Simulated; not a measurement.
# Rh6B2Gd2, PBE +U: a self-consistent calculation at fixed positions

Program: an electronic-structure code (development build), plane waves with its own PAW datasets. The cell matches entry 1511167 of the Crystallography Open Database, at 0.996 times its volume per atom.

## Input

Lengths are in Å, energies in eV and positions fractional. Keys for the starting density, mixing and convergence are left out.

```yaml
crystal:
  lattice:
    - [4.17740489, 0.0, 0.0]
    - [0.0, 8.35480977, 0.0]
    - [0.0, 0.0, 4.17740489]
  atoms:
    - { symbol: Rh, position: [0.0, 0.25, 0.5] }
    - { symbol: Rh, position: [0.0, 0.75, 0.5] }
    - { symbol: Rh, position: [0.5, 0.0, 0.5] }
    - { symbol: Rh, position: [0.5, 0.5, 0.5] }
    - { symbol: Rh, position: [0.5, 0.25, 0.0] }
    - { symbol: Rh, position: [0.5, 0.75, 0.0] }
    - { symbol: B, position: [0.5, 0.25, 0.5] }
    - { symbol: B, position: [0.5, 0.75, 0.5] }
    - { symbol: Gd, position: [0.0, 0.0, 0.0] }
    - { symbol: Gd, position: [0.0, 0.5, 0.0] }
kpoints:
  mp_grid: { grid: [4, 2, 4], shift: [0.5, 0.0, 0.5] }
magnetization:
  spin_polarized: true
scf:
  occupations: { method: gaussian, width: 0.014 }
hamiltonian:
  pseudopotentials: { kind: paw }
  xc: pbe
  hubbard:
    projectors: all-electron-ortho-atomic
    sites:
      - { species: Gd, l: f, u_eff: 2.94 }
      - { species: Rh, l: d, u_eff: 1.06 }
basis:
  ecutwfc: 420
```

## Result

- Free energy: -57396.3505 eV per cell, -5739.6351 eV per atom (its zero depends on the PAW datasets)
- Energy extrapolated to zero smearing: -57396.3505 eV per cell
- Valence electrons: 144
- k-points at the start of the run: 6
- Spin: collinear
- Total spin moment of the cell: about 12.3 μB

Electrons near each atom are the smooth valence density's integral over a sphere (radii in Å: Rh 1.40, B 1.15, Gd 1.40). The spheres may overlap, only waves up to 11 Å⁻¹ are summed, and the values aren't ionic charges. The spin moments are the program's own, from other spheres that don't overlap.

| Atom | Electrons | Spin moment, μB |
|---|---|---|
| Rh 1 | 16.52 | -0.31 |
| Rh 2 | 16.52 | -0.31 |
| Rh 3 | 16.52 | -0.33 |
| Rh 4 | 16.52 | -0.33 |
| Rh 5 | 16.52 | -0.31 |
| Rh 6 | 16.52 | -0.31 |
| B 7 | 3.43 | 0.03 |
| B 8 | 3.43 | 0.03 |
| Gd 9 | 15.84 | 7.03 |
| Gd 10 | 15.84 | 7.03 |

Long-wave Fourier components of the smooth valence density, as its integral over the cell times exp(-iG·r), in electrons:

| h k l | d, Å | Re | Im |
|---|---|---|---|
| 0 0 1 | 4.177 | -4.19 | 0.00 |
| 1 0 0 | 4.177 | -4.19 | 0.00 |
| 0 2 0 | 4.177 | -4.23 | 0.00 |
| 1 0 1 | 2.954 | 1.91 | 0.00 |
| 1 0 -1 | 2.954 | 1.91 | 0.00 |
| 0 2 1 | 2.954 | 1.88 | 0.00 |
| 0 2 -1 | 2.954 | 1.88 | 0.00 |
| 1 2 0 | 2.954 | 1.88 | 0.00 |
| 1 -2 0 | 2.954 | 1.88 | 0.00 |
| 1 2 1 | 2.412 | 66.4 | 0.00 |
| 1 2 -1 | 2.412 | 66.4 | 0.00 |
| 1 -2 1 | 2.412 | 66.4 | 0.00 |
| 1 -2 -1 | 2.412 | 66.4 | 0.00 |
| 0 0 2 | 2.089 | 57.6 | 0.00 |

This state isn't known to be the ground state.
